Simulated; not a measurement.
# HoNSe2CrCu, a composed functional +U: a self-consistent calculation at fixed positions

Program: an electronic-structure code (development build), plane waves with its own PAW datasets. The cell is a stack of two films. It was generated, and needn't be a real material.

## Input

Lengths are in Å, energies in eV and positions fractional. Keys for the starting density, mixing and convergence are left out.

```yaml
crystal:
  lattice:
    - [3.596884, 0.032474, -0.030744]
    - [-1.854333, -6.341496, -0.027639]
    - [-0.048184, 0.039166, 5.501259]
  atoms:
    - { symbol: Ho, position: [0.201403, 0.347438, 0.084962], spin: 4.0 }
    - { symbol: "N", position: [0.895123, 0.672829, 0.164608], spin: 0.0 }
    - { symbol: Se, position: [0.826154, 0.34125, 0.446116], spin: 0.0 }
    - { symbol: Cr, position: [0.411636, 0.581884, 0.635353], spin: 3.0 }
    - { symbol: Cu, position: [0.565484, 0.009884, 0.514062], spin: 1.0 }
    - { symbol: Se, position: [0.970361, 0.853587, 0.750645], spin: 0.0 }
kpoints:
  mp_grid: { grid: [5, 3, 3], shift: [0.5, 0.5, 0.5] }
magnetization:
  spin_polarized: true
scf:
  occupations: { method: fermi_dirac, width: 0.0151 }
hamiltonian:
  pseudopotentials: { kind: paw }
  xc: { exchange: r2scan, correlation: pbe }
  hubbard:
    projectors: all-electron-ortho-atomic
    sites:
      - { species: Cr, l: d, u_eff: 1.48 }
      - { species: Cu, l: d, u_eff: 4.17 }
      - { species: Ho, l: f, u_eff: 6.89 }
basis:
  ecutwfc: 500
```

## Result

- Free energy: -32679.6842 eV per cell, -5446.6140 eV per atom (its zero depends on the PAW datasets)
- Energy extrapolated to zero smearing: -32679.6838 eV per cell
- Valence electrons: 91
- k-points at the start of the run: 23
- Spin: collinear
- Total spin moment of the cell: about 7.5 μB

Electrons near each atom are the smooth valence density's integral over a sphere (radii in Å: Ho 1.40, N 1.02, Se 1.40, Cr 1.40, Cu 1.40). The spheres may overlap, only waves up to 11 Å⁻¹ are summed, and the values aren't ionic charges. The spin moments are the program's own, from other spheres that don't overlap.

| Atom | Electrons | Spin moment, μB |
|---|---|---|
| Ho 1 | 18.81 | 4.13 |
| N 2 | 4.36 | -0.93 |
| Se 3 | 15.59 | -0.05 |
| Cr 4 | 13.18 | 3.50 |
| Cu 5 | 18.74 | -0.03 |
| Se 6 | 15.19 | -0.12 |

Long-wave Fourier components of the smooth valence density, as its integral over the cell times exp(-iG·r), in electrons:

| h k l | d, Å | Re | Im |
|---|---|---|---|
| 0 1 0 | 6.324 | -5.04 | -6.33 |
| 0 0 1 | 5.500 | -21.0 | 7.05 |
| 0 1 -1 | 4.179 | 9.11 | -12.4 |
| 0 1 1 | 4.121 | -33.5 | 9.22 |
| 1 -1 0 | 3.475 | -3.11 | 13.1 |
| 1 0 0 | 3.443 | 1.66 | 1.97 |
| 0 2 0 | 3.162 | 5.57 | 21.2 |
| 1 -1 -1 | 2.955 | 25.1 | -11.2 |
| 1 0 -1 | 2.946 | 18.8 | -18.9 |
| 1 -1 1 | 2.921 | 30.7 | 7.13 |
| 1 0 1 | 2.892 | 18.0 | -23.6 |
| 1 -2 0 | 2.761 | -23.3 | -21.8 |
| 0 2 -1 | 2.758 | -20.4 | -0.28 |
| 0 0 2 | 2.750 | 14.9 | -18.7 |

This state isn't known to be the ground state. An open f shell has many self-consistent states, and a run often ends in a higher one.
